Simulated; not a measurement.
# ZrSrO3, r2SCAN: a self-consistent calculation at fixed positions

Program: an electronic-structure code (development build), plane waves with its own PAW datasets. The cell is strained, with displaced atoms. It was generated, and needn't be a real material.

## Input

Lengths are in Å, energies in eV and positions fractional. Keys for the starting density, mixing and convergence are left out.

```yaml
crystal:
  lattice:
    - [4.103484, 0.009331, -0.024894]
    - [0.009331, 4.153448, -0.012731]
    - [-0.024894, -0.012731, 4.14506]
  atoms:
    - { symbol: Zr, position: [0.990043, 0.98798, 0.990792] }
    - { symbol: Sr, position: [0.498928, 0.508698, 0.50192] }
    - { symbol: O, position: [0.493287, 0.993931, 0.997189] }
    - { symbol: O, position: [0.99679, 0.502008, 0.00568] }
    - { symbol: O, position: [0.994622, 0.002315, 0.492669] }
kpoints:
  mp_grid: { grid: [5, 4, 4], shift: [0.0, 0.0, 0.0] }
magnetization:
  spin_polarized: false
scf:
  occupations: { method: tetrahedron }
  lower_state_search: "off"
hamiltonian:
  pseudopotentials: { kind: paw }
  xc: r2scan
basis:
  ecutwfc: 500
```

## Result

- Free energy: -9465.7576 eV per cell, -1893.1515 eV per atom (its zero depends on the PAW datasets)
- Valence electrons: 40
- k-points at the start of the run: 42
- Spin: not polarised

Electrons near each atom are the smooth valence density's integral over a sphere (radii in Å: Zr 1.40, Sr 1.40, O 0.95). The spheres may overlap, only waves up to 11 Å⁻¹ are summed, and the values aren't ionic charges.

| Atom | Electrons |
|---|---|
| Zr 1 | 10.58 |
| Sr 2 | 7.95 |
| O 3 | 5.79 |
| O 4 | 5.78 |
| O 5 | 5.78 |

Long-wave Fourier components of the smooth valence density, as the integral over the cell of the density times exp(-iG·r), in electrons:

| h k l | d, Å | Re | Im |
|---|---|---|---|
| 0 1 0 | 4.153 | 6.88 | 1.14 |
| 0 0 1 | 4.145 | 6.87 | 0.19 |
| 1 0 0 | 4.103 | 6.84 | 0.51 |
| 0 1 -1 | 2.943 | 5.70 | 0.18 |
| 1 0 -1 | 2.934 | 5.66 | 0.31 |
| 1 1 0 | 2.925 | 5.60 | 0.27 |
| 0 1 1 | 2.925 | 5.59 | 0.80 |
| 1 -1 0 | 2.913 | 5.60 | 0.25 |
| 1 0 1 | 2.899 | 5.55 | -0.04 |
| 1 1 -1 | 2.405 | -10.5 | 0.18 |
| 1 -1 -1 | 2.388 | -10.4 | -0.78 |
| 1 -1 1 | 2.378 | -10.3 | -0.40 |
| 1 1 1 | 2.376 | -10.4 | 0.54 |
| 0 2 0 | 2.077 | 15.6 | 0.30 |

This state isn't known to be the ground state.
